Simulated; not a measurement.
# O8Bi4Te4, a composed functional: a self-consistent calculation at fixed positions

Program: an electronic-structure code (development build), plane waves with its own PAW datasets. The cell is a known structure type with other elements put in, at an estimated volume. It was generated, and needn't be a real material.

## Input

Lengths are in Å, energies in eV and positions fractional. Keys for the starting density, mixing and convergence are left out.

```yaml
crystal:
  lattice:
    - [0.0, 0.0, 5.560662]
    - [0.0, -5.796359, 0.0]
    - [10.04114, 2.89818, -2.780331]
  atoms:
    - { symbol: O, position: [0.088, 0.319, 0.176] }
    - { symbol: O, position: [0.912, 0.681, 0.824] }
    - { symbol: O, position: [0.588, 0.857, 0.176] }
    - { symbol: O, position: [0.412, 0.143, 0.824] }
    - { symbol: O, position: [0.211, 0.95, 0.422] }
    - { symbol: O, position: [0.789, 0.05, 0.578] }
    - { symbol: O, position: [0.711, 0.472, 0.422] }
    - { symbol: O, position: [0.289, 0.528, 0.578] }
    - { symbol: Bi, position: [0.0893, 0.8582, 0.1786] }
    - { symbol: Bi, position: [0.9107, 0.1418, 0.8214] }
    - { symbol: Bi, position: [0.5893, 0.3204, 0.1786] }
    - { symbol: Bi, position: [0.4107, 0.6796, 0.8214] }
    - { symbol: Te, position: [0.5, 0.25, 0.5] }
    - { symbol: Te, position: [0.0, 0.75, 0.5] }
    - { symbol: Te, position: [0.5, 0.75, 0.5] }
    - { symbol: Te, position: [0.0, 0.25, 0.5] }
kpoints:
  mp_grid: { grid: [4, 3, 2], shift: [0.0, 0.0, 0.0] }
magnetization:
  spin_polarized: false
scf:
  occupations: { method: gaussian, width: 0.0408 }
  lower_state_search: "off"
hamiltonian:
  pseudopotentials: { kind: paw }
  xc: { exchange: r2scan, correlation: pbe }
basis:
  ecutwfc: 500
```

## Result

- Free energy: -82129.5085 eV per cell, -5133.0943 eV per atom (its zero depends on the PAW datasets)
- Energy extrapolated to zero smearing: -82129.5048 eV per cell
- Valence electrons: 172
- k-points at the start of the run: 14
- Spin: not polarised

Electrons near each atom are the smooth valence density's integral over a sphere (radii in Å: O 0.95, Bi 1.40, Te 1.40). The spheres may overlap, only waves up to 11 Å⁻¹ are summed, and the values aren't ionic charges.

| Atom | Electrons |
|---|---|
| O 1 | 5.40 |
| O 2 | 5.40 |
| O 3 | 5.40 |
| O 4 | 5.40 |
| O 5 | 5.82 |
| O 6 | 5.82 |
| O 7 | 5.82 |
| O 8 | 5.82 |
| Bi 9 | 12.36 |
| Bi 10 | 12.36 |
| Bi 11 | 12.36 |
| Bi 12 | 12.36 |
| Te 13 | 14.46 |
| Te 14 | 14.46 |
| Te 15 | 14.46 |
| Te 16 | 14.46 |

Long-wave Fourier components of the smooth valence density, as its integral over the cell times exp(-iG·r), in electrons:

| h k l | d, Å | Re | Im |
|---|---|---|---|
| 0 0 1 | 10.041 | -46.1 | 0.00 |
| 0 1 0 | 5.569 | 6.69 | 0.00 |
| 0 1 -1 | 5.569 | 6.69 | 0.00 |
| 0 0 2 | 5.021 | 21.1 | 0.00 |
| 0 1 1 | 4.382 | 0.17 | 0.00 |
| 0 1 -2 | 4.382 | 0.17 | 0.00 |
| 1 1 0 | 3.726 | 24.7 | 0.00 |
| 1 1 -2 | 3.726 | -24.7 | 0.00 |
| 1 -1 -1 | 3.726 | 24.7 | 0.00 |
| 1 -1 1 | 3.726 | -24.7 | 0.00 |
| 0 0 3 | 3.347 | -94.3 | 0.00 |
| 0 1 2 | 3.301 | -7.16 | 0.00 |
| 0 1 -3 | 3.301 | -7.16 | 0.00 |
| 1 1 1 | 3.135 | -4.40 | 0.00 |

This state isn't known to be the ground state.
